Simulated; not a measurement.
# H2Ce2Ge2Ga2, a composed functional: a self-consistent calculation at fixed positions

Program: an electronic-structure code (development build), plane waves with its own PAW datasets. The cell is a crystal's, with a point defect. It was generated, and needn't be a real material.

## Input

Lengths are in Å, energies in eV and positions fractional. Keys for the starting density, mixing and convergence are left out.

```yaml
crystal:
  lattice:
    - [6.519856, 3.683813, 0.015403]
    - [-2.148392, 3.640696, -0.020886]
    - [0.021434, -0.016115, 4.972731]
  atoms:
    - { symbol: H, position: [0.339056, 0.027547, 0.89958] }
    - { symbol: H, position: [0.83587, 0.513375, 0.900505] }
    - { symbol: Ce, position: [0.176827, 0.50538, 0.512162] }
    - { symbol: Ge, position: [0.627263, 0.963425, 0.441617] }
    - { symbol: Ge, position: [0.012994, 0.010656, 0.016546] }
    - { symbol: Ce, position: [0.509937, 0.563879, 0.002985] }
    - { symbol: Ga, position: [0.322956, 0.046318, 0.551653] }
    - { symbol: Ga, position: [0.812583, 0.463942, 0.52591] }
kpoints:
  mp_grid: { grid: [3, 4, 4], shift: [0.0, 0.5, 0.0] }
magnetization:
  spin_polarized: false
scf:
  occupations: { method: fermi_dirac, width: 0.0558 }
  lower_state_search: "off"
hamiltonian:
  pseudopotentials: { kind: paw }
  xc: { exchange: { slater: 0.9, b88: 0.1 }, correlation: lyp }
basis:
  ecutwfc: 420
```

## Result

- Free energy: -28485.8894 eV per cell, -3560.7362 eV per atom (its zero depends on the PAW datasets)
- Energy extrapolated to zero smearing: -28485.8218 eV per cell
- Valence electrons: 80
- k-points at the start of the run: 24
- Spin: not polarised

Electrons near each atom are the smooth valence density's integral over a sphere (radii in Å: H 0.66, Ce 1.40, Ge 1.40, Ga 1.40). The spheres may overlap, only waves up to 11 Å⁻¹ are summed, and the values aren't ionic charges.

| Atom | Electrons |
|---|---|
| H 1 | 0.60 |
| H 2 | 0.56 |
| Ce 3 | 9.71 |
| Ge 4 | 13.04 |
| Ge 5 | 12.48 |
| Ce 6 | 9.29 |
| Ga 7 | 12.88 |
| Ga 8 | 12.11 |

Long-wave Fourier components of the smooth valence density, as the integral over the cell of the density times exp(-iG·r), in electrons:

| h k l | d, Å | Re | Im |
|---|---|---|---|
| 1 0 0 | 7.487 | -2.37 | 0.18 |
| 0 0 1 | 4.973 | -19.7 | 1.29 |
| 0 1 0 | 4.226 | 8.64 | -0.67 |
| 1 0 1 | 4.150 | 13.6 | -1.14 |
| 1 0 -1 | 4.135 | 4.15 | -3.50 |
| 2 0 0 | 3.744 | -1.30 | -1.78 |
| 1 -1 0 | 3.711 | -0.10 | -2.94 |
| 1 1 0 | 3.651 | -5.11 | -11.4 |
| 0 1 -1 | 3.236 | -0.43 | 7.22 |
| 0 1 1 | 3.205 | 3.66 | 0.17 |
| 2 0 1 | 2.997 | 20.6 | -6.16 |
| 1 -1 1 | 2.989 | 34.0 | 3.46 |
| 2 0 -1 | 2.985 | 35.4 | 2.59 |
| 1 -1 -1 | 2.959 | 19.0 | 5.53 |

This state isn't known to be the ground state. Spin polarisation was switched off, and a magnetic state may lie much lower.
